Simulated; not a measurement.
# Li4Mn2Si2O8, LDA: a self-consistent calculation at fixed positions

Program: an electronic-structure code (development build), plane waves with its own PAW datasets. The cell is strained, with displaced atoms. It was generated, and needn't be a real material.

## Input

Lengths are in Å, energies in eV and positions fractional. Keys for the starting density, mixing and convergence are left out.

```yaml
crystal:
  lattice:
    - [6.390165, 0.009353, -0.016412]
    - [0.007952, 5.433535, 0.060529]
    - [-0.012916, 0.056028, 5.027338]
  atoms:
    - { symbol: Li, position: [0.732952, 0.808953, 0.974489] }
    - { symbol: Li, position: [0.727852, 0.18066, 0.468265] }
    - { symbol: Li, position: [0.292707, 0.800961, 0.964152] }
    - { symbol: Li, position: [0.249707, 0.188335, 0.484141] }
    - { symbol: Mn, position: [0.474462, 0.347477, 0.017926], spin: 4.5 }
    - { symbol: Mn, position: [0.039733, 0.653911, 0.509708], spin: -4.5 }
    - { symbol: Si, position: [0.00948, 0.301667, 0.018588] }
    - { symbol: Si, position: [0.457259, 0.687311, 0.463193] }
    - { symbol: O, position: [0.481184, 0.65725, 0.179415] }
    - { symbol: O, position: [0.993336, 0.376739, 0.695754] }
    - { symbol: O, position: [0.487225, 0.352384, 0.56524] }
    - { symbol: O, position: [0.979594, 0.613073, 0.028695] }
    - { symbol: O, position: [0.77064, 0.156725, 0.121313] }
    - { symbol: O, position: [0.670606, 0.829767, 0.592307] }
    - { symbol: O, position: [0.212291, 0.176229, 0.113729] }
    - { symbol: O, position: [0.282914, 0.765322, 0.635914] }
kpoints:
  mp_grid: { grid: [3, 4, 4], shift: [0.5, 0.0, 0.5] }
magnetization:
  spin_polarized: true
scf:
  occupations: { method: fermi_dirac, width: 0.111 }
hamiltonian:
  pseudopotentials: { kind: paw }
  xc: lda
basis:
  ecutwfc: 420
```

## Result

- Free energy: -14157.3434 eV per cell, -884.8340 eV per atom (its zero depends on the PAW datasets)
- Energy extrapolated to zero smearing: -14157.3395 eV per cell
- Valence electrons: 98
- k-points at the start of the run: 24
- Spin: collinear
- Total spin moment of the cell: about 0.0 μB

Electrons near each atom are the smooth valence density's integral over a sphere (radii in Å: Li 1.40, Mn 1.40, Si 1.40, O 0.95). The spheres may overlap, only waves up to 11 Å⁻¹ are summed, and the values aren't ionic charges. The spin moments are the program's own, from other spheres that don't overlap.

| Atom | Electrons | Spin moment, μB |
|---|---|---|
| Li 1 | 3.49 | 0.00 |
| Li 2 | 3.93 | 0.00 |
| Li 3 | 4.38 | 0.00 |
| Li 4 | 3.69 | 0.00 |
| Mn 5 | 14.45 | 3.71 |
| Mn 6 | 14.98 | -3.41 |
| Si 7 | 6.73 | 0.00 |
| Si 8 | 8.00 | 0.00 |
| O 9 | 6.03 | 0.04 |
| O 10 | 5.85 | -0.12 |
| O 11 | 5.67 | 0.05 |
| O 12 | 5.70 | -0.05 |
| O 13 | 5.69 | 0.04 |
| O 14 | 5.71 | -0.02 |
| O 15 | 5.90 | 0.04 |
| O 16 | 6.05 | -0.05 |

Long-wave Fourier components of the smooth valence density, as its integral over the cell times exp(-iG·r), in electrons:

| h k l | d, Å | Re | Im |
|---|---|---|---|
| 1 0 0 | 6.390 | -3.29 | -6.74 |
| 0 1 0 | 5.433 | -19.0 | 0.88 |
| 0 0 1 | 5.026 | 0.63 | -0.01 |
| 1 1 0 | 4.145 | -0.35 | 15.7 |
| 1 -1 0 | 4.133 | -4.03 | -4.49 |
| 1 0 -1 | 3.961 | -11.3 | -3.49 |
| 1 0 1 | 3.941 | -8.71 | 6.69 |
| 0 1 1 | 3.731 | -5.34 | -20.0 |
| 0 1 -1 | 3.649 | 5.62 | -14.6 |
| 1 -1 -1 | 3.225 | 12.5 | 6.10 |
| 1 1 1 | 3.220 | 4.58 | -7.75 |
| 2 0 0 | 3.195 | 16.9 | -0.90 |
| 1 1 -1 | 3.177 | 4.85 | 1.99 |
| 1 -1 1 | 3.161 | 13.1 | -8.76 |

This state isn't known to be the ground state.
